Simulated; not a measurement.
# Ca4Cd2As2, PBE: a self-consistent calculation at fixed positions

Program: an electronic-structure code (development build), plane waves with its own PAW datasets. The cell is a known structure type with other elements put in, at an estimated volume. It was generated, and needn't be a real material.

## Input

Lengths are in Å, energies in eV and positions fractional. Keys for the starting density, mixing and convergence are left out.

```yaml
crystal:
  lattice:
    - [4.588234, 3.841797, 0.0]
    - [4.588234, -3.841797, 0.0]
    - [0.0, 0.0, -5.835774]
  atoms:
    - { symbol: Ca, position: [0.683, 0.963, 0.722] }
    - { symbol: Ca, position: [0.317, 0.037, 0.222] }
    - { symbol: Ca, position: [0.963, 0.683, 0.278] }
    - { symbol: Ca, position: [0.037, 0.317, 0.778] }
    - { symbol: Cd, position: [0.5052, 0.5052, 0.0] }
    - { symbol: Cd, position: [0.4948, 0.4948, 0.5] }
    - { symbol: As, position: [0.2158, 0.7842, 0.75] }
    - { symbol: As, position: [0.7842, 0.2158, 0.25] }
kpoints:
  mp_grid: { grid: [3, 3, 3], shift: [0.5, 0.5, 0.5] }
magnetization:
  spin_polarized: false
scf:
  occupations: { method: fermi_dirac }
  lower_state_search: "off"
hamiltonian:
  pseudopotentials: { kind: paw }
  xc: pbe
basis:
  ecutwfc: 420
```

## Result

- Free energy: -33492.4532 eV per cell, -4186.5566 eV per atom (its zero depends on the PAW datasets)
- Energy extrapolated to zero smearing: -33492.3732 eV per cell
- Valence electrons: 110
- k-points at the start of the run: 8
- Spin: not polarised

Electrons near each atom are the smooth valence density's integral over a sphere (radii in Å: Ca 1.40, Cd 1.40, As 1.40). The spheres may overlap, only waves up to 11 Å⁻¹ are summed, and the values aren't ionic charges.

| Atom | Electrons |
|---|---|
| Ca 1 | 8.43 |
| Ca 2 | 8.43 |
| Ca 3 | 8.43 |
| Ca 4 | 8.43 |
| Cd 5 | 18.87 |
| Cd 6 | 18.87 |
| As 7 | 14.08 |
| As 8 | 14.08 |

Long-wave Fourier components of the smooth valence density, as its integral over the cell times exp(-iG·r), in electrons:

| h k l | d, Å | Re | Im |
|---|---|---|---|
| 0 1 0 | 5.891 | -20.7 | 0.00 |
| 1 0 0 | 5.891 | -20.7 | 0.00 |
| 1 1 0 | 4.588 | 40.2 | 0.00 |
| 0 1 1 | 4.146 | -14.1 | -1.76 |
| 0 1 -1 | 4.146 | 14.1 | -1.76 |
| 1 0 1 | 4.146 | 14.1 | -1.76 |
| 1 0 -1 | 4.146 | -14.1 | -1.76 |
| 1 -1 0 | 3.842 | 5.04 | 0.00 |
| 1 1 1 | 3.607 | 0.00 | -5.53 |
| 1 1 -1 | 3.607 | 0.00 | -5.53 |
| 1 -1 1 | 3.209 | -13.7 | 0.00 |
| 1 -1 -1 | 3.209 | 13.7 | 0.00 |
| 0 2 0 | 2.946 | 10.9 | 0.00 |
| 2 0 0 | 2.946 | 10.9 | 0.00 |

This state isn't known to be the ground state.
